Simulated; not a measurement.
# Os2S4, PBE: a self-consistent calculation at fixed positions

Program: an electronic-structure code (development build), plane waves with its own PAW datasets. The cell is a known structure type with other elements put in, at an estimated volume. It was generated, and needn't be a real material.

## Input

Lengths are in Å, energies in eV and positions fractional. Keys for the starting density, mixing and convergence are left out.

```yaml
crystal:
  lattice:
    - [6.046192, 0.0, 0.0]
    - [0.0, 3.70723, 0.0]
    - [0.0, 0.0, 5.261375]
  atoms:
    - { symbol: Os, position: [0.0, 0.0, 0.1535] }
    - { symbol: Os, position: [0.5, 0.5, 0.8465] }
    - { symbol: S, position: [0.808, 0.0, 0.632] }
    - { symbol: S, position: [0.192, 0.0, 0.632] }
    - { symbol: S, position: [0.308, 0.5, 0.368] }
    - { symbol: S, position: [0.692, 0.5, 0.368] }
kpoints:
  mp_grid: { grid: [3, 5, 4], shift: [0.5, 0.5, 0.5] }
magnetization:
  spin_polarized: false
scf:
  occupations: { method: fermi_dirac }
  lower_state_search: "off"
hamiltonian:
  pseudopotentials: { kind: paw }
  xc: pbe
basis:
  ecutwfc: 420
```

## Result

- Free energy: -26365.7303 eV per cell, -4394.2884 eV per atom (its zero depends on the PAW datasets)
- Energy extrapolated to zero smearing: -26365.5670 eV per cell
- Valence electrons: 56
- k-points at the start of the run: 12
- Spin: not polarised

Electrons near each atom are the smooth valence density's integral over a sphere (radii in Å: Os 1.40, S 1.32). The spheres may overlap, only waves up to 11 Å⁻¹ are summed, and the values aren't ionic charges.

| Atom | Electrons |
|---|---|
| Os 1 | 14.27 |
| Os 2 | 14.27 |
| S 3 | 5.24 |
| S 4 | 5.24 |
| S 5 | 5.24 |
| S 6 | 5.24 |

Long-wave Fourier components of the smooth valence density, as the integral over the cell of the density times exp(-iG·r), in electrons:

| h k l | d, Å | Re | Im |
|---|---|---|---|
| 0 0 1 | 5.261 | 2.84 | 0.00 |
| 1 0 1 | 3.969 | 0.00 | -14.8 |
| 1 0 -1 | 3.969 | 0.00 | 14.8 |
| 1 1 0 | 3.160 | 22.8 | 0.00 |
| 1 -1 0 | 3.160 | 22.8 | 0.00 |
| 0 1 1 | 3.030 | 0.00 | -7.50 |
| 0 1 -1 | 3.030 | 0.00 | 7.50 |
| 2 0 0 | 3.023 | 10.6 | 0.00 |
| 1 1 1 | 2.709 | 7.13 | 0.00 |
| 1 1 -1 | 2.709 | 7.13 | 0.00 |
| 1 -1 1 | 2.709 | 7.13 | 0.00 |
| 1 -1 -1 | 2.709 | 7.13 | 0.00 |
| 0 0 2 | 2.631 | -6.27 | 0.00 |
| 2 0 1 | 2.621 | 12.7 | 0.00 |

This state isn't known to be the ground state.
